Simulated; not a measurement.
# Au, r2SCAN: a self-consistent calculation at fixed positions

Program: an electronic-structure code (development build), plane waves with its own PAW datasets. The cell is a known structure type with other elements put in, at an estimated volume. It was generated, and needn't be a real material.

## Input

Lengths are in Å, energies in eV and positions fractional. Keys for the starting density, mixing and convergence are left out.

```yaml
crystal:
  lattice:
    - [0.0, 2.120195, 2.120195]
    - [2.120195, 0.0, 2.120195]
    - [2.120195, 2.120195, 0.0]
  atoms:
    - { symbol: Au, position: [0.0, 0.0, 0.0] }
kpoints:
  mp_grid: { grid: [7, 7, 7], shift: [0.0, 0.0, 0.0] }
magnetization:
  spin_polarized: false
scf:
  occupations: { method: fermi_dirac }
  lower_state_search: "off"
hamiltonian:
  pseudopotentials: { kind: paw }
  xc: r2scan
basis:
  ecutwfc: 500
```

## Result

- Free energy: -13163.5100 eV per cell, -13163.5100 eV per atom (its zero depends on the PAW datasets)
- Energy extrapolated to zero smearing: -13163.5088 eV per cell
- Valence electrons: 19
- k-points at the start of the run: 20
- Spin: not polarised

Electrons near each atom are the smooth valence density's integral over a sphere (radii in Å: Au 1.40). The spheres may overlap, only waves up to 11 Å⁻¹ are summed, and the values aren't ionic charges.

| Atom | Electrons |
|---|---|
| Au 1 | 17.74 |

Long-wave Fourier components of the smooth valence density, as its integral over the cell times exp(-iG·r), in electrons:

| h k l | d, Å | Re | Im |
|---|---|---|---|
| 0 0 1 | 2.448 | 9.48 | 0.00 |
| 0 1 0 | 2.448 | 9.48 | 0.00 |
| 1 0 0 | 2.448 | 9.48 | 0.00 |
| 1 1 1 | 2.448 | 9.48 | 0.00 |
| 0 1 1 | 2.120 | 7.79 | 0.00 |
| 1 0 1 | 2.120 | 7.79 | 0.00 |
| 1 1 0 | 2.120 | 7.79 | 0.00 |
| 1 2 1 | 1.499 | 3.79 | 0.00 |
| 2 1 1 | 1.499 | 3.79 | 0.00 |
| 0 1 -1 | 1.499 | 3.79 | 0.00 |
| 1 0 -1 | 1.499 | 3.79 | 0.00 |
| 1 1 2 | 1.499 | 3.79 | 0.00 |
| 1 -1 0 | 1.499 | 3.79 | 0.00 |
| 0 1 2 | 1.278 | 2.22 | 0.00 |

This state isn't known to be the ground state.
